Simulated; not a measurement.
# Ta2O5, PBE: a self-consistent calculation at fixed positions

Program: an electronic-structure code (development build), plane waves with its own PAW datasets. The cell is strained, with displaced atoms. It was generated, and needn't be a real material.

## Input

Lengths are in Å, energies in eV and positions fractional. Keys for the starting density, mixing and convergence are left out.

```yaml
crystal:
  lattice:
    - [2.63855796, 2.38164329, -0.00454756]
    - [2.69533347, -2.44477526, -0.00442887]
    - [1.87580209, -0.0219485, -5.65524889]
  atoms:
    - { symbol: Ta, position: [0.20570369, 0.2204275, 0.72324176] }
    - { symbol: Ta, position: [0.7921877, 0.75881654, 0.28442857] }
    - { symbol: O, position: [0.35757744, 0.01117227, 0.07037018] }
    - { symbol: O, position: [0.96906337, 0.64004453, 0.93071621] }
    - { symbol: O, position: [0.74508967, 0.40526042, 0.68810818] }
    - { symbol: O, position: [0.59147715, 0.20158002, 0.3265924] }
    - { symbol: O, position: [0.21677451, 0.79552438, 0.49398058] }
kpoints:
  mp_grid: { grid: [5, 5, 3], shift: [0.0, 0.0, 0.0] }
magnetization:
  spin_polarized: false
scf:
  occupations: { method: tetrahedron }
  lower_state_search: "off"
hamiltonian:
  pseudopotentials: { kind: paw }
  xc: pbe
basis:
  ecutwfc: 420
```

## Result

- Free energy: -22702.3200 eV per cell, -3243.1886 eV per atom (its zero depends on the PAW datasets)
- Valence electrons: 56
- k-points at the start of the run: 38
- Spin: not polarised

Electrons near each atom are the smooth valence density's integral over a sphere (radii in Å: Ta 1.40, O 0.95). The spheres may overlap, only waves up to 11 Å⁻¹ are summed, and the values aren't ionic charges.

| Atom | Electrons |
|---|---|
| Ta 1 | 11.70 |
| Ta 2 | 11.69 |
| O 3 | 5.66 |
| O 4 | 5.66 |
| O 5 | 5.94 |
| O 6 | 5.91 |
| O 7 | 5.79 |

Long-wave Fourier components of the smooth valence density, as its integral over the cell times exp(-iG·r), in electrons:

| h k l | d, Å | Re | Im |
|---|---|---|---|
| 0 0 1 | 5.652 | -3.89 | 0.06 |
| 0 1 0 | 3.531 | 2.34 | 0.88 |
| 1 0 0 | 3.453 | 2.46 | -0.11 |
| 0 1 1 | 3.345 | 11.5 | -6.18 |
| 1 0 1 | 3.279 | 10.7 | 5.44 |
| 0 0 2 | 2.826 | -6.72 | 1.33 |
| 0 1 -1 | 2.736 | -7.83 | 7.82 |
| 1 0 -1 | 2.699 | -5.44 | -7.04 |
| 1 1 1 | 2.641 | -0.75 | 0.58 |
| 1 1 0 | 2.529 | -7.84 | -0.76 |
| 0 1 2 | 2.491 | -2.77 | 7.72 |
| 1 0 2 | 2.463 | -4.23 | -6.85 |
| 1 -1 0 | 2.413 | -2.69 | -14.4 |
| 1 1 2 | 2.276 | -4.09 | -0.88 |

This state isn't known to be the ground state.
